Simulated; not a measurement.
# Te, r2SCAN: a self-consistent calculation at fixed positions

Program: an electronic-structure code (development build), plane waves with its own PAW datasets. The system is an isolated atom, molecule or cluster in a periodic box.

## Input

Lengths are in Å, energies in eV and positions fractional. Keys for the starting density, mixing and convergence are left out.

```yaml
crystal:
  lattice:
    - [9.896503, 0.0, 0.0]
    - [0.0, 11.673782, 0.0]
    - [0.0, 0.0, 8.751225]
  atoms:
    - { symbol: Te, position: [0.693103, 0.520718, 0.050131] }
kpoints:
  mp_grid: { grid: [1, 1, 1], shift: [0.0, 0.0, 0.0] }
magnetization:
  spin_polarized: false
scf:
  occupations: { method: cold, width: 0.086 }
  lower_state_search: "off"
hamiltonian:
  pseudopotentials: { kind: paw }
  xc: r2scan
basis:
  ecutwfc: 500
```

## Result

- Free energy: -6991.4454 eV per cell, -6991.4454 eV per atom (its zero depends on the PAW datasets)
- Energy extrapolated to zero smearing: -6991.4244 eV per cell
- Valence electrons: 16
- k-points at the start of the run: 1
- Spin: not polarised

Electrons near each atom are the smooth valence density's integral over a sphere (radii in Å: Te 1.40). The spheres may overlap, only waves up to 11 Å⁻¹ are summed, and the values aren't ionic charges.

| Atom | Electrons |
|---|---|
| Te 1 | 13.81 |

Long-wave Fourier components of the smooth valence density, as its integral over the cell times exp(-iG·r), in electrons:

| h k l | d, Å | Re | Im |
|---|---|---|---|
| 0 1 0 | 11.674 | -15.2 | 1.99 |
| 1 0 0 | 9.896 | -5.26 | 14.1 |
| 0 0 1 | 8.751 | 14.1 | -4.58 |
| 1 1 0 | 7.549 | 3.25 | -14.0 |
| 1 -1 0 | 7.549 | 6.76 | -12.7 |
| 0 1 1 | 7.002 | -12.8 | 6.11 |
| 0 1 -1 | 7.002 | -14.0 | -2.61 |
| 1 0 1 | 6.556 | -0.59 | 14.0 |
| 1 0 -1 | 6.556 | -8.70 | 10.9 |
| 0 2 0 | 5.837 | 13.1 | -3.48 |
| 1 1 1 | 5.716 | -1.17 | -13.4 |
| 1 1 -1 | 5.716 | 6.93 | -11.5 |
| 1 -1 1 | 5.716 | 2.31 | -13.2 |
| 1 -1 -1 | 5.716 | 9.65 | -9.33 |

This state isn't known to be the ground state.
